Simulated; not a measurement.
# Sb2Br6, r2SCAN: a self-consistent calculation at fixed positions

Program: an electronic-structure code (development build), plane waves with its own PAW datasets. The cell is a known structure type with other elements put in, then strained and with its atoms displaced. It was generated, and needn't be a real material.

## Input

Lengths are in Å, energies in eV and positions fractional. Keys for the starting density, mixing and convergence are left out.

```yaml
crystal:
  lattice:
    - [3.445066, 5.927441, -0.00197]
    - [-3.435554, 5.921949, -0.002359]
    - [-0.002808, -3.952124, 6.414398]
  atoms:
    - { symbol: Sb, position: [0.183746, 0.203118, 0.550673] }
    - { symbol: Sb, position: [0.820968, 0.809927, 0.451872] }
    - { symbol: Br, position: [0.418484, 0.084407, 0.237628] }
    - { symbol: Br, position: [0.746279, 0.420547, 0.24542] }
    - { symbol: Br, position: [0.083062, 0.739241, 0.244705] }
    - { symbol: Br, position: [0.572227, 0.934538, 0.761025] }
    - { symbol: Br, position: [0.261911, 0.577675, 0.75965] }
    - { symbol: Br, position: [0.935825, 0.263538, 0.769903] }
kpoints:
  mp_grid: { grid: [3, 3, 3], shift: [0.0, 0.5, 0.5] }
magnetization:
  spin_polarized: false
scf:
  occupations: { method: gaussian, width: 0.1512 }
  lower_state_search: "off"
hamiltonian:
  pseudopotentials: { kind: paw }
  xc: r2scan
basis:
  ecutwfc: 500
```

## Result

- Free energy: -29760.4999 eV per cell, -3720.0625 eV per atom (its zero depends on the PAW datasets)
- Energy extrapolated to zero smearing: -29760.4999 eV per cell
- Valence electrons: 72
- k-points at the start of the run: 14
- Spin: not polarised

Electrons near each atom are the smooth valence density's integral over a sphere (radii in Å: Sb 1.40, Br 1.40). The spheres may overlap, only waves up to 11 Å⁻¹ are summed, and the values aren't ionic charges.

| Atom | Electrons |
|---|---|
| Sb 1 | 12.90 |
| Sb 2 | 12.84 |
| Br 3 | 6.05 |
| Br 4 | 6.09 |
| Br 5 | 6.07 |
| Br 6 | 6.07 |
| Br 7 | 6.11 |
| Br 8 | 6.06 |

Long-wave Fourier components of the smooth valence density, as the integral over the cell of the density times exp(-iG·r), in electrons:

| h k l | d, Å | Re | Im |
|---|---|---|---|
| 0 0 1 | 6.413 | -22.2 | 0.15 |
| 1 0 0 | 5.688 | 9.86 | -1.00 |
| 0 1 0 | 5.680 | 7.42 | -0.98 |
| 1 1 -1 | 5.663 | 10.7 | -0.34 |
| 1 0 -1 | 5.064 | -16.7 | 0.25 |
| 0 1 -1 | 5.059 | -14.7 | -0.15 |
| 1 1 0 | 5.043 | -18.0 | 0.86 |
| 1 0 1 | 3.741 | -1.72 | -0.09 |
| 0 1 1 | 3.739 | 0.22 | -0.18 |
| 1 1 -2 | 3.736 | -3.40 | -0.29 |
| 1 -1 0 | 3.440 | 8.50 | 0.40 |
| 2 1 -1 | 3.428 | 8.47 | -0.72 |
| 1 2 -1 | 3.423 | 8.90 | -1.28 |
| 1 0 -2 | 3.232 | 16.5 | -0.04 |

This state isn't known to be the ground state.
